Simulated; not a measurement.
# HBr6Li2, PBE: a self-consistent calculation at fixed positions

Program: an electronic-structure code (development build), plane waves with its own PAW datasets. The cell is a known structure type with other elements put in, then strained and with its atoms displaced. It was generated, and needn't be a real material.

## Input

Lengths are in Å, energies in eV and positions fractional. Keys for the starting density, mixing and convergence are left out.

```yaml
crystal:
  lattice:
    - [-0.098977, 4.772676, 4.731933]
    - [4.722428, -0.078966, 4.711922]
    - [4.698002, 4.728239, -0.05454]
  atoms:
    - { symbol: H, position: [0.993759, 0.998627, 0.009312] }
    - { symbol: Br, position: [0.760583, 0.235683, 0.240897] }
    - { symbol: Br, position: [0.234385, 0.766461, 0.252722] }
    - { symbol: Br, position: [0.242355, 0.766547, 0.764066] }
    - { symbol: Br, position: [0.769352, 0.231383, 0.770984] }
    - { symbol: Br, position: [0.243826, 0.234162, 0.760199] }
    - { symbol: Br, position: [0.762751, 0.764119, 0.236093] }
    - { symbol: Li, position: [0.247257, 0.251123, 0.250163] }
    - { symbol: Li, position: [0.757327, 0.754321, 0.742322] }
kpoints:
  mp_grid: { grid: [3, 3, 4], shift: [0.5, 0.5, 0.0] }
magnetization:
  spin_polarized: false
scf:
  occupations: { method: fermi_dirac }
  lower_state_search: "off"
hamiltonian:
  pseudopotentials: { kind: paw }
  xc: pbe
basis:
  ecutwfc: 420
```

## Result

- Free energy: -17124.9509 eV per cell, -1902.7723 eV per atom (its zero depends on the PAW datasets)
- Energy extrapolated to zero smearing: -17124.7465 eV per cell
- Valence electrons: 49
- k-points at the start of the run: 19
- Spin: not polarised

Electrons near each atom are the smooth valence density's integral over a sphere (radii in Å: H 0.66, Br 1.40, Li 1.40). The spheres may overlap, only waves up to 11 Å⁻¹ are summed, and the values aren't ionic charges.

| Atom | Electrons |
|---|---|
| H 1 | 0.40 |
| Br 2 | 5.93 |
| Br 3 | 5.93 |
| Br 4 | 5.92 |
| Br 5 | 5.94 |
| Br 6 | 5.93 |
| Br 7 | 5.94 |
| Li 8 | 2.14 |
| Li 9 | 2.14 |

Long-wave Fourier components of the smooth valence density, as its integral over the cell times exp(-iG·r), in electrons:

| h k l | d, Å | Re | Im |
|---|---|---|---|
| 1 0 0 | 5.566 | 3.35 | -0.01 |
| 0 1 0 | 5.535 | 4.05 | 0.02 |
| 0 0 1 | 5.498 | 2.84 | -0.11 |
| 1 1 1 | 5.414 | 3.30 | -0.10 |
| 1 0 1 | 4.789 | 6.54 | 0.44 |
| 0 1 1 | 4.758 | 6.47 | -0.35 |
| 1 1 0 | 4.749 | 6.44 | 0.12 |
| 1 -1 0 | 3.420 | -2.58 | -0.02 |
| 1 0 -1 | 3.388 | -2.67 | 0.53 |
| 0 1 -1 | 3.385 | -2.58 | -0.56 |
| 2 1 1 | 3.359 | -2.57 | 0.44 |
| 1 2 1 | 3.335 | -2.48 | -0.33 |
| 1 1 2 | 3.332 | -2.45 | 1.43 |
| 1 -1 1 | 2.906 | 0.04 | 0.12 |

This state isn't known to be the ground state.
